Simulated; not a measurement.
# RhF2, r2SCAN: a self-consistent calculation at fixed positions

Program: an electronic-structure code (development build), plane waves with its own PAW datasets. The system is an isolated atom, molecule or cluster in a periodic box.

## Input

Lengths are in Å, energies in eV and positions fractional. Keys for the starting density, mixing and convergence are left out.

```yaml
crystal:
  lattice:
    - [10.699169, 0.0, 0.0]
    - [0.0, 10.699169, 0.0]
    - [0.0, 0.0, 10.699169]
  atoms:
    - { symbol: Rh, position: [0.5, 0.5, 0.5] }
    - { symbol: F, position: [0.443178803, 0.621888504, 0.596029531] }
    - { symbol: F, position: [0.633969222, 0.48826431, 0.596029531] }
kpoints:
  mp_grid: { grid: [1, 1, 1], shift: [0.0, 0.0, 0.0] }
magnetization:
  spin_polarized: false
scf:
  occupations: { method: fermi_dirac }
  lower_state_search: "off"
hamiltonian:
  pseudopotentials: { kind: paw }
  xc: r2scan
total_charge: 1
basis:
  ecutwfc: 500
```

## Result

- Free energy: -8020.7704 eV per cell, -2673.5901 eV per atom (its zero depends on the PAW datasets)
- Energy extrapolated to zero smearing: -8020.5722 eV per cell
- Valence electrons: 30
- k-points at the start of the run: 1
- Spin: not polarised

Electrons near each atom are the smooth valence density's integral over a sphere (radii in Å: Rh 1.40, F 0.96). The spheres may overlap, only waves up to 11 Å⁻¹ are summed, and the values aren't ionic charges.

| Atom | Electrons |
|---|---|
| Rh 1 | 16.37 |
| F 2 | 6.65 |
| F 3 | 6.65 |

Long-wave Fourier components of the smooth valence density, as its integral over the cell times exp(-iG·r), in electrons:

| h k l | d, Å | Re | Im |
|---|---|---|---|
| 0 0 1 | 10.699 | -26.7 | 7.96 |
| 0 1 0 | 10.699 | -27.2 | 4.35 |
| 1 0 0 | 10.699 | -26.4 | 2.79 |
| 0 1 1 | 7.566 | 22.0 | -10.2 |
| 0 1 -1 | 7.566 | 26.7 | 3.18 |
| 1 0 1 | 7.566 | 22.2 | -8.50 |
| 1 0 -1 | 7.566 | 25.2 | 4.00 |
| 1 1 0 | 7.566 | 25.9 | -7.48 |
| 1 -1 0 | 7.566 | 21.9 | 0.75 |
| 1 1 1 | 6.177 | -19.2 | 12.3 |
| 1 1 -1 | 6.177 | -27.3 | -0.20 |
| 1 -1 1 | 6.177 | -20.4 | 3.40 |
| 1 -1 -1 | 6.177 | -19.6 | -4.61 |
| 0 0 2 | 5.350 | 18.5 | -12.3 |

This state isn't known to be the ground state.
